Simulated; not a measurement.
# Co2C4N4S4P, a composed functional: a self-consistent calculation at fixed positions

Program: an electronic-structure code (development build), plane waves with its own PAW datasets. The cell is a crystal's, with a point defect. It was generated, and needn't be a real material.

## Input

Lengths are in Å, energies in eV and positions fractional. Keys for the starting density, mixing and convergence are left out.

```yaml
crystal:
  lattice:
    - [0.032088, 7.701517, 0.048968]
    - [5.648199, -1.902561, 0.04721]
    - [1.732699, -0.031726, -5.985052]
  atoms:
    - { symbol: Co, position: [0.003102, 0.000795, 0.999281] }
    - { symbol: Co, position: [0.49495, 0.00506, 0.99669] }
    - { symbol: C, position: [0.379716, 0.528216, 0.79018] }
    - { symbol: C, position: [0.876816, 0.521137, 0.780348] }
    - { symbol: C, position: [0.112731, 0.469797, 0.220087] }
    - { symbol: C, position: [0.613463, 0.46519, 0.231496] }
    - { symbol: "N", position: [0.429275, 0.712155, 0.836094] }
    - { symbol: "N", position: [0.926543, 0.723609, 0.823291] }
    - { symbol: "N", position: [0.067462, 0.270847, 0.184997] }
    - { symbol: "N", position: [0.571899, 0.270389, 0.171565] }
    - { symbol: S, position: [0.298777, 0.239916, 0.73072] }
    - { symbol: S, position: [0.804755, 0.235109, 0.73978] }
    - { symbol: S, position: [0.190304, 0.763842, 0.272795] }
    - { symbol: S, position: [0.693548, 0.76094, 0.271703] }
    - { symbol: P, position: [0.223945, 0.8301, 0.659797] }
kpoints:
  mp_grid: { grid: [3, 4, 3], shift: [0.0, 0.0, 0.5] }
magnetization:
  spin_polarized: false
scf:
  occupations: { method: fermi_dirac, width: 0.0278 }
  lower_state_search: "off"
hamiltonian:
  pseudopotentials: { kind: paw }
  xc: { exchange: { rpbe: 0.62, pbe: 0.38 }, correlation: pbe }
basis:
  ecutwfc: 420
```

## Result

- Free energy: -17168.8462 eV per cell, -1144.5897 eV per atom (its zero depends on the PAW datasets)
- Energy extrapolated to zero smearing: -17168.8199 eV per cell
- Valence electrons: 99
- k-points at the start of the run: 19
- Spin: not polarised

Electrons near each atom are the smooth valence density's integral over a sphere (radii in Å: Co 1.39, C 1.06, N 1.02, S 1.32, P 1.39). The spheres may overlap, only waves up to 11 Å⁻¹ are summed, and the values aren't ionic charges.

| Atom | Electrons |
|---|---|
| Co 1 | 16.19 |
| Co 2 | 16.22 |
| C 3 | 4.78 |
| C 4 | 4.49 |
| C 5 | 4.55 |
| C 6 | 4.38 |
| N 7 | 5.41 |
| N 8 | 5.14 |
| N 9 | 5.19 |
| N 10 | 5.10 |
| S 11 | 5.49 |
| S 12 | 5.48 |
| S 13 | 5.40 |
| S 14 | 5.38 |
| P 15 | 4.17 |

Long-wave Fourier components of the smooth valence density, as its integral over the cell times exp(-iG·r), in electrons:

| h k l | d, Å | Re | Im |
|---|---|---|---|
| 1 0 0 | 7.287 | 0.92 | -4.57 |
| 0 0 1 | 6.003 | 37.6 | 3.26 |
| 0 1 0 | 5.449 | 17.8 | 1.96 |
| 1 -1 0 | 5.255 | -2.32 | -3.11 |
| 1 0 1 | 4.820 | 1.93 | 1.32 |
| 0 1 1 | 4.712 | 22.5 | -0.88 |
| 1 0 -1 | 4.466 | -3.20 | 0.65 |
| 1 -1 -1 | 4.423 | -0.37 | 2.11 |
| 1 1 0 | 3.812 | 2.58 | -1.18 |
| 2 0 0 | 3.644 | 25.3 | -0.64 |
| 2 -1 0 | 3.618 | 27.1 | 1.91 |
| 1 1 1 | 3.613 | -0.11 | 1.92 |
| 1 -1 1 | 3.608 | 1.80 | -1.31 |
| 0 1 -1 | 3.585 | 27.0 | -2.36 |

This state isn't known to be the ground state.
